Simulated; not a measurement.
# CsBr3, PBEsol: a self-consistent calculation at fixed positions

Program: an electronic-structure code (development build), plane waves with its own PAW datasets. The system is an isolated atom, molecule or cluster in a periodic box.

## Input

Lengths are in Å, energies in eV and positions fractional. Keys for the starting density, mixing and convergence are left out.

```yaml
crystal:
  lattice:
    - [13.24604, 0.0, 0.0]
    - [0.0, 15.928367, 0.0]
    - [0.0, 0.0, 14.812296]
  atoms:
    - { symbol: Cs, position: [0.487652219, 0.503553042, 0.456087209] }
    - { symbol: Br, position: [0.469092177, 0.312395445, 0.335933693] }
    - { symbol: Br, position: [0.375655604, 0.687604555, 0.368743512] }
    - { symbol: Br, position: [0.624344396, 0.507062659, 0.664066307] }
kpoints:
  mp_grid: { grid: [1, 1, 1], shift: [0.0, 0.0, 0.0] }
magnetization:
  spin_polarized: false
scf:
  occupations: { method: fermi_dirac }
  lower_state_search: "off"
hamiltonian:
  pseudopotentials: { kind: paw }
  xc: pbesol
basis:
  ecutwfc: 420
```

## Result

- Free energy: -13795.5041 eV per cell, -3448.8760 eV per atom (its zero depends on the PAW datasets)
- Energy extrapolated to zero smearing: -13795.1994 eV per cell
- Valence electrons: 30
- k-points at the start of the run: 1
- Spin: not polarised

Electrons near each atom are the smooth valence density's integral over a sphere (radii in Å: Cs 1.40, Br 1.40). The spheres may overlap, only waves up to 11 Å⁻¹ are summed, and the values aren't ionic charges.

| Atom | Electrons |
|---|---|
| Cs 1 | 6.67 |
| Br 2 | 5.84 |
| Br 3 | 5.84 |
| Br 4 | 5.84 |

Long-wave Fourier components of the smooth valence density, as its integral over the cell times exp(-iG·r), in electrons:

| h k l | d, Å | Re | Im |
|---|---|---|---|
| 0 1 0 | 15.928 | -20.3 | 0.49 |
| 0 0 1 | 14.812 | -19.5 | -7.27 |
| 1 0 0 | 13.246 | -24.4 | -1.94 |
| 0 1 1 | 10.847 | 12.9 | -0.89 |
| 0 1 -1 | 10.847 | 14.9 | -1.79 |
| 1 1 0 | 10.185 | 19.6 | -0.51 |
| 1 -1 0 | 10.185 | 13.7 | -3.07 |
| 1 0 1 | 9.874 | 7.55 | 9.01 |
| 1 0 -1 | 9.874 | 24.9 | -5.06 |
| 1 1 1 | 8.392 | -6.21 | -3.19 |
| 1 1 -1 | 8.392 | -21.6 | 4.17 |
| 1 -1 1 | 8.392 | -5.93 | 1.05 |
| 1 -1 -1 | 8.392 | -13.3 | -0.58 |
| 0 2 0 | 7.964 | 4.54 | -0.88 |

This state isn't known to be the ground state.
